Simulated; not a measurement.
# O8Se8Ti2Gd8, LDA: a self-consistent calculation at fixed positions

Program: an electronic-structure code (development build), plane waves with its own PAW datasets. The cell is disordered. It was generated, and needn't be a real material.

## Input

Lengths are in Å, energies in eV and positions fractional. Keys for the starting density, mixing and convergence are left out.

```yaml
crystal:
  lattice:
    - [6.884377, 0.069529, 0.736258]
    - [-1.925522, 8.741323, 1.183839]
    - [-0.974285, 0.551518, 8.440211]
  atoms:
    - { symbol: O, position: [0.245044, 0.723921, 0.673457] }
    - { symbol: O, position: [0.720252, 0.384537, 0.565874] }
    - { symbol: O, position: [0.292962, 0.008538, 0.012223] }
    - { symbol: O, position: [0.483272, 0.455238, 0.26466] }
    - { symbol: Se, position: [0.757193, 0.387131, 0.318527] }
    - { symbol: Se, position: [0.885499, 0.219418, 0.172216] }
    - { symbol: Se, position: [0.639267, 0.304227, 0.987326] }
    - { symbol: Se, position: [0.090978, 0.319667, 0.881234] }
    - { symbol: Se, position: [0.311872, 0.791349, 0.899765] }
    - { symbol: Se, position: [0.518099, 0.143662, 0.50632] }
    - { symbol: Se, position: [0.787921, 0.001324, 0.503416] }
    - { symbol: Se, position: [0.367863, 0.554222, 0.837275] }
    - { symbol: Ti, position: [0.074058, 0.304562, 0.473457] }
    - { symbol: Ti, position: [0.426466, 0.313751, 0.721865] }
    - { symbol: Gd, position: [0.296153, 0.197607, 0.204334] }
    - { symbol: Gd, position: [0.645977, 0.035797, 0.846823] }
    - { symbol: Gd, position: [0.844903, 0.650248, 0.806799] }
    - { symbol: Gd, position: [0.689423, 0.657857, 0.43055] }
    - { symbol: O, position: [0.993572, 0.850004, 0.522509] }
    - { symbol: O, position: [0.530728, 0.785546, 0.628689] }
    - { symbol: O, position: [0.338347, 0.501258, 0.508056] }
    - { symbol: O, position: [0.869046, 0.28112, 0.69782] }
    - { symbol: Gd, position: [0.941228, 0.853329, 0.099908] }
    - { symbol: Gd, position: [0.161022, 0.543842, 0.156866] }
    - { symbol: Gd, position: [0.107688, 0.016644, 0.727809] }
    - { symbol: Gd, position: [0.299821, 0.82585, 0.365919] }
kpoints:
  mp_grid: { grid: [3, 2, 2], shift: [0.5, 0.0, 0.0] }
magnetization:
  spin_polarized: false
scf:
  occupations: { method: fermi_dirac, width: 0.1135 }
  lower_state_search: "off"
hamiltonian:
  pseudopotentials: { kind: paw }
  xc: lda
basis:
  ecutwfc: 420
```

## Result

- Free energy: -125371.7540 eV per cell, -4821.9905 eV per atom (its zero depends on the PAW datasets)
- Energy extrapolated to zero smearing: -125367.8336 eV per cell
- Valence electrons: 344
- k-points at the start of the run: 8
- Spin: not polarised

Electrons near each atom are the smooth valence density's integral over a sphere (radii in Å: O 0.95, Se 1.40, Ti 1.40, Gd 1.40). The spheres may overlap, only waves up to 11 Å⁻¹ are summed, and the values aren't ionic charges.

| Atom | Electrons |
|---|---|
| O 1 | 5.46 |
| O 2 | 5.50 |
| O 3 | 5.46 |
| O 4 | 5.46 |
| Se 5 | 15.17 |
| Se 6 | 15.15 |
| Se 7 | 15.16 |
| Se 8 | 15.00 |
| Se 9 | 15.17 |
| Se 10 | 15.10 |
| Se 11 | 15.01 |
| Se 12 | 15.10 |
| Ti 13 | 10.66 |
| Ti 14 | 10.75 |
| Gd 15 | 15.88 |
| Gd 16 | 15.89 |
| Gd 17 | 15.79 |
| Gd 18 | 15.83 |
| O 19 | 5.50 |
| O 20 | 5.41 |
| O 21 | 5.43 |
| O 22 | 5.45 |
| Gd 23 | 15.93 |
| Gd 24 | 15.95 |
| Gd 25 | 15.93 |
| Gd 26 | 15.80 |

Long-wave Fourier components of the smooth valence density, as its integral over the cell times exp(-iG·r), in electrons:

| h k l | d, Å | Re | Im |
|---|---|---|---|
| 0 1 0 | 8.651 | -0.44 | -22.5 |
| 0 0 1 | 8.306 | -2.10 | 15.0 |
| 1 0 0 | 6.796 | 0.35 | -3.58 |
| 0 1 1 | 6.781 | -22.2 | 7.90 |
| 1 -1 0 | 5.923 | -10.9 | -0.53 |
| 0 1 -1 | 5.426 | 6.96 | -17.8 |
| 1 0 1 | 5.351 | 21.4 | -36.6 |
| 1 0 -1 | 5.173 | 11.9 | -12.6 |
| 1 -1 -1 | 5.122 | -1.03 | -6.29 |
| 1 1 0 | 4.907 | 29.1 | 6.47 |
| 1 -1 1 | 4.570 | -23.7 | 5.73 |
| 1 1 1 | 4.532 | -3.48 | 12.3 |
| 0 2 0 | 4.325 | -28.6 | 13.7 |
| 0 2 1 | 4.236 | 5.24 | 16.2 |

This state isn't known to be the ground state.
